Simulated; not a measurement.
# Cr2Ir4H2, r2SCAN with spin-orbit coupling: a self-consistent calculation at fixed positions

Program: an electronic-structure code (development build), plane waves with its own PAW datasets. The cell is a known structure type with other elements put in, then strained and with its atoms displaced. It was generated, and needn't be a real material.

## Input

Lengths are in Å, energies in eV and positions fractional. Keys for the starting density, mixing and convergence are left out.

```yaml
crystal:
  lattice:
    - [5.412889, 0.011563, 0.004617]
    - [0.010216, 4.806118, 0.005784]
    - [0.002808, 0.003982, 3.284181]
  atoms:
    - { symbol: Cr, position: [0.981557, 0.281907, 0.975411] }
    - { symbol: Cr, position: [0.506784, 0.729182, 0.496203] }
    - { symbol: Ir, position: [0.357117, 0.514462, 0.95445] }
    - { symbol: Ir, position: [0.839164, 0.493158, 0.538469] }
    - { symbol: Ir, position: [0.641188, 0.992928, 0.020048] }
    - { symbol: Ir, position: [0.154701, 0.967713, 0.477063] }
    - { symbol: H, position: [0.448295, 0.183786, 0.009238] }
    - { symbol: H, position: [0.961935, 0.801689, 0.502561] }
kpoints:
  mp_grid: { grid: [4, 4, 6], shift: [0.5, 0.5, 0.5] }
magnetization:
  noncollinear: true
  spin_orbit: true
scf:
  occupations: { method: fermi_dirac }
hamiltonian:
  pseudopotentials: { kind: paw_fr }
  xc: r2scan
basis:
  ecutwfc: 500
```

## Result

- Free energy: -54477.0282 eV per cell, -6809.6285 eV per atom (its zero depends on the PAW datasets)
- Energy extrapolated to zero smearing: -54476.9395 eV per cell
- Valence electrons: 98
- k-points at the start of the run: 48
- Spin: spinor wavefunctions, with every site's spin moment under 0.01 μB

Electrons near each atom are the smooth valence density's integral over a sphere (radii in Å: Cr 1.40, Ir 1.40, H 0.66). The spheres may overlap, only waves up to 11 Å⁻¹ are summed, and the values aren't ionic charges.

| Atom | Electrons |
|---|---|
| Cr 1 | 15.71 |
| Cr 2 | 16.43 |
| Ir 3 | 16.83 |
| Ir 4 | 17.15 |
| Ir 5 | 16.81 |
| Ir 6 | 16.65 |
| H 7 | 1.04 |
| H 8 | 1.17 |

Long-wave Fourier components of the smooth valence density, as its integral over the cell times exp(-iG·r), in electrons:

| h k l | d, Å | Re | Im |
|---|---|---|---|
| 1 0 0 | 5.413 | -2.32 | 2.04 |
| 0 1 0 | 4.806 | -3.46 | 4.18 |
| 1 1 0 | 3.602 | 2.59 | -20.8 |
| 1 -1 0 | 3.586 | -3.81 | 17.7 |
| 0 0 1 | 3.284 | -0.23 | 4.02 |
| 1 0 1 | 2.810 | -5.01 | 1.60 |
| 1 0 -1 | 2.806 | -4.62 | -0.74 |
| 0 1 1 | 2.715 | 1.46 | -25.9 |
| 0 1 -1 | 2.708 | -1.84 | -11.3 |
| 2 0 0 | 2.706 | 7.55 | 1.49 |
| 1 1 1 | 2.430 | -2.55 | 23.4 |
| 1 1 -1 | 2.423 | -4.70 | 22.7 |
| 1 -1 -1 | 2.423 | -1.89 | 25.3 |
| 1 -1 1 | 2.421 | -4.96 | 25.2 |

This state isn't known to be the ground state.
